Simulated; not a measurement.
# SnCu2MnTeC, a composed functional: a self-consistent calculation at fixed positions

Program: an electronic-structure code (development build), plane waves with its own PAW datasets. The cell is a stack of two films. It was generated, and needn't be a real material.

## Input

Lengths are in Å, energies in eV and positions fractional. Keys for the starting density, mixing and convergence are left out.

```yaml
crystal:
  lattice:
    - [3.928626, 0.036261, -0.084757]
    - [-0.036261, -4.211991, -0.132139]
    - [-0.132999, 0.207351, 6.413078]
  atoms:
    - { symbol: Sn, position: [0.007487, 0.014334, 0.412875] }
    - { symbol: Cu, position: [0.51806, 0.012043, 0.131844] }
    - { symbol: Cu, position: [0.005522, 0.515138, 0.139243] }
    - { symbol: Mn, position: [0.521667, 0.522724, 0.408212] }
    - { symbol: Te, position: [0.766538, 0.543151, 0.778474] }
    - { symbol: C, position: [0.265695, 0.042233, 0.76874] }
kpoints:
  mp_grid: { grid: [5, 4, 3], shift: [0.5, 0.0, 0.5] }
magnetization:
  spin_polarized: false
scf:
  occupations: { method: fermi_dirac }
  lower_state_search: "off"
hamiltonian:
  pseudopotentials: { kind: paw }
  xc: { exchange: r2scan, correlation: pbesol }
total_charge: 2
basis:
  ecutwfc: 500
```

## Result

- Free energy: -30499.3972 eV per cell, -5083.2329 eV per atom (its zero depends on the PAW datasets)
- Energy extrapolated to zero smearing: -30499.2965 eV per cell
- Valence electrons: 85
- k-points at the start of the run: 31
- Spin: not polarised

Electrons near each atom are the smooth valence density's integral over a sphere (radii in Å: Sn 1.40, Cu 1.40, Mn 1.40, Te 1.40, C 1.06). The spheres may overlap, only waves up to 11 Å⁻¹ are summed, and the values aren't ionic charges.

| Atom | Electrons |
|---|---|
| Sn 1 | 12.08 |
| Cu 2 | 18.14 |
| Cu 3 | 18.33 |
| Mn 4 | 14.15 |
| Te 5 | 13.79 |
| C 6 | 2.99 |

Long-wave Fourier components of the smooth valence density, as its integral over the cell times exp(-iG·r), in electrons:

| h k l | d, Å | Re | Im |
|---|---|---|---|
| 0 0 1 | 6.399 | 4.51 | -23.3 |
| 0 1 0 | 4.205 | -10.3 | 3.51 |
| 1 0 0 | 3.925 | -0.95 | 10.9 |
| 0 1 -1 | 3.623 | 1.97 | 5.78 |
| 0 1 1 | 3.415 | -0.69 | -5.65 |
| 1 0 -1 | 3.412 | 7.38 | -0.21 |
| 1 0 1 | 3.284 | -4.57 | 2.97 |
| 0 0 2 | 3.200 | -7.28 | -8.15 |
| 1 -1 0 | 2.898 | -8.76 | -11.0 |
| 1 1 0 | 2.841 | -14.7 | -9.51 |
| 1 1 -1 | 2.672 | -43.0 | -3.60 |
| 1 -1 1 | 2.652 | -22.1 | 11.2 |
| 0 1 -2 | 2.629 | 7.44 | 3.22 |
| 1 -1 -1 | 2.628 | -41.4 | -15.4 |

This state isn't known to be the ground state.
